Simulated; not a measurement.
# YSi2Co2, ωPBEh: a self-consistent calculation at fixed positions

Program: an electronic-structure code (development build), plane waves with its own PAW datasets. The cell is a known structure type with other elements put in, then strained and with its atoms displaced. It was generated, and needn't be a real material.

## Input

Lengths are in Å, energies in eV and positions fractional. Keys for the starting density, mixing and convergence are left out.

```yaml
crystal:
  lattice:
    - [0.040722, 3.869786, 0.012918]
    - [3.967992, 0.040722, 0.02706]
    - [1.972445, 1.94002, -4.734591]
  atoms:
    - { symbol: "Y", position: [0.029661, 0.087791, 0.968018] }
    - { symbol: Si, position: [0.3412, 0.411237, 0.259487] }
    - { symbol: Si, position: [0.654553, 0.613851, 0.779238] }
    - { symbol: Co, position: [0.766858, 0.20155, 0.503591], spin: 3.0 }
    - { symbol: Co, position: [0.291908, 0.756174, 0.478231], spin: 3.0 }
kpoints:
  mp_grid: { grid: [5, 5, 4], shift: [0, 0, 0] }
magnetization:
  spin_polarized: true
scf:
  occupations: { method: fermi_dirac, width: 0.1419 }
hamiltonian:
  pseudopotentials: { kind: paw }
  xc: wpbeh
basis:
  ecutwfc: 420
```

## Result

- Free energy: -15375.5916 eV per cell, -3075.1183 eV per atom (its zero depends on the PAW datasets)
- Energy extrapolated to zero smearing: -15375.5462 eV per cell
- Valence electrons: 53
- k-points at the start of the run: 51
- Spin: collinear
- Total spin moment of the cell: about 0.0 μB

Electrons near each atom are the smooth valence density's integral over a sphere (radii in Å: Y 1.40, Si 1.40, Co 1.39). The spheres may overlap, only waves up to 11 Å⁻¹ are summed, and the values aren't ionic charges. The spin moments are the program's own, from other spheres that don't overlap.

| Atom | Electrons | Spin moment, μB |
|---|---|---|
| Y 1 | 9.01 | 0.00 |
| Si 2 | 4.16 | -0.01 |
| Si 3 | 3.89 | 0.02 |
| Co 4 | 17.08 | -1.45 |
| Co 5 | 17.06 | 1.46 |

Long-wave Fourier components of the smooth valence density, as its integral over the cell times exp(-iG·r), in electrons:

| h k l | d, Å | Re | Im |
|---|---|---|---|
| 0 0 1 | 4.754 | -21.7 | -0.17 |
| 0 1 0 | 3.679 | 7.40 | -2.58 |
| 0 1 1 | 3.644 | 1.40 | -2.27 |
| 1 0 0 | 3.592 | 2.29 | -0.81 |
| 1 0 1 | 3.576 | 3.40 | 0.41 |
| 1 1 1 | 2.799 | -18.2 | -2.95 |
| 1 -1 0 | 2.742 | -16.8 | 9.33 |
| 0 1 -1 | 2.493 | -2.05 | -3.23 |
| 0 1 2 | 2.460 | 4.91 | -0.81 |
| 1 0 -1 | 2.459 | 7.94 | -2.22 |
| 1 0 2 | 2.444 | 6.08 | 0.64 |
| 1 1 0 | 2.427 | 24.3 | -3.73 |
| 1 1 2 | 2.397 | 25.7 | 0.09 |
| 1 -1 1 | 2.380 | 24.4 | -3.61 |

This state isn't known to be the ground state.
